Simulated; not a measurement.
# PuSb, r2SCAN with spin-orbit coupling: a self-consistent calculation at fixed positions

Program: an electronic-structure code (development build), plane waves with its own PAW datasets. The cell matches entry 1537951 of the Crystallography Open Database, at 1.022 times its volume per atom.

## Input

Lengths are in Å, energies in eV and positions fractional. Keys for the starting density, mixing and convergence are left out.

```yaml
crystal:
  lattice:
    - [0.0, 3.134891, 3.134891]
    - [3.134891, 0.0, 3.134891]
    - [3.134891, 3.134891, 0.0]
  atoms:
    - { symbol: Pu, position: [0.0, 0.0, 0.0], spin: 5, spin_axis: [-0.45396, -0.28725, -0.84345] }
    - { symbol: Sb, position: [0.5, 0.5, 0.5] }
kpoints:
  mp_grid: { grid: [5, 5, 5], shift: [0.0, 0.0, 0.0] }
magnetization:
  noncollinear: true
  spin_orbit: true
scf:
  occupations: { method: fermi_dirac }
hamiltonian:
  pseudopotentials: { kind: paw_fr }
  xc: r2scan
basis:
  ecutwfc: 500
```

## Result

- Free energy: -21541.3452 eV per cell, -10770.6726 eV per atom (its zero depends on the PAW datasets)
- Energy extrapolated to zero smearing: -21541.2989 eV per cell
- Valence electrons: 31
- k-points at the start of the run: 63
- Spin: spinor wavefunctions
- Total spin moment of the cell: about (-2.2, -1.4, -4.1) μB

Electrons near each atom are the smooth valence density's integral over a sphere (radii in Å: Pu 1.40, Sb 1.40). The spheres may overlap, only waves up to 11 Å⁻¹ are summed, and the values aren't ionic charges. The spin moments are the program's own, under a smooth weight round each atom that overlaps its neighbours', so an atom can show some of a neighbour's spin and they needn't add up to the total.

| Atom | Electrons | Spin moment (x, y, z), μB |
|---|---|---|
| Pu 1 | 13.15 | -1.88, -1.19, -3.48 |
| Sb 2 | 13.37 | 0.04, 0.02, 0.07 |

Long-wave Fourier components of the smooth valence density, as the integral over the cell of the density times exp(-iG·r), in electrons:

| h k l | d, Å | Re | Im |
|---|---|---|---|
| 0 0 1 | 3.620 | -1.17 | 0.00 |
| 0 1 0 | 3.620 | -1.18 | 0.00 |
| 1 0 0 | 3.620 | -1.17 | 0.00 |
| 1 1 1 | 3.620 | -1.21 | 0.00 |
| 0 1 1 | 3.135 | 17.1 | 0.00 |
| 1 0 1 | 3.135 | 17.1 | 0.00 |
| 1 1 0 | 3.135 | 17.0 | 0.00 |
| 0 1 -1 | 2.217 | 11.1 | 0.00 |
| 1 0 -1 | 2.217 | 11.1 | 0.00 |
| 1 1 2 | 2.217 | 11.1 | 0.00 |
| 1 2 1 | 2.217 | 11.0 | 0.00 |
| 1 -1 0 | 2.217 | 11.1 | 0.00 |
| 2 1 1 | 2.217 | 11.0 | 0.00 |
| 0 1 2 | 1.890 | -2.27 | 0.00 |

This state isn't known to be the ground state. An open f shell has many self-consistent states, and a run often ends in a higher one.
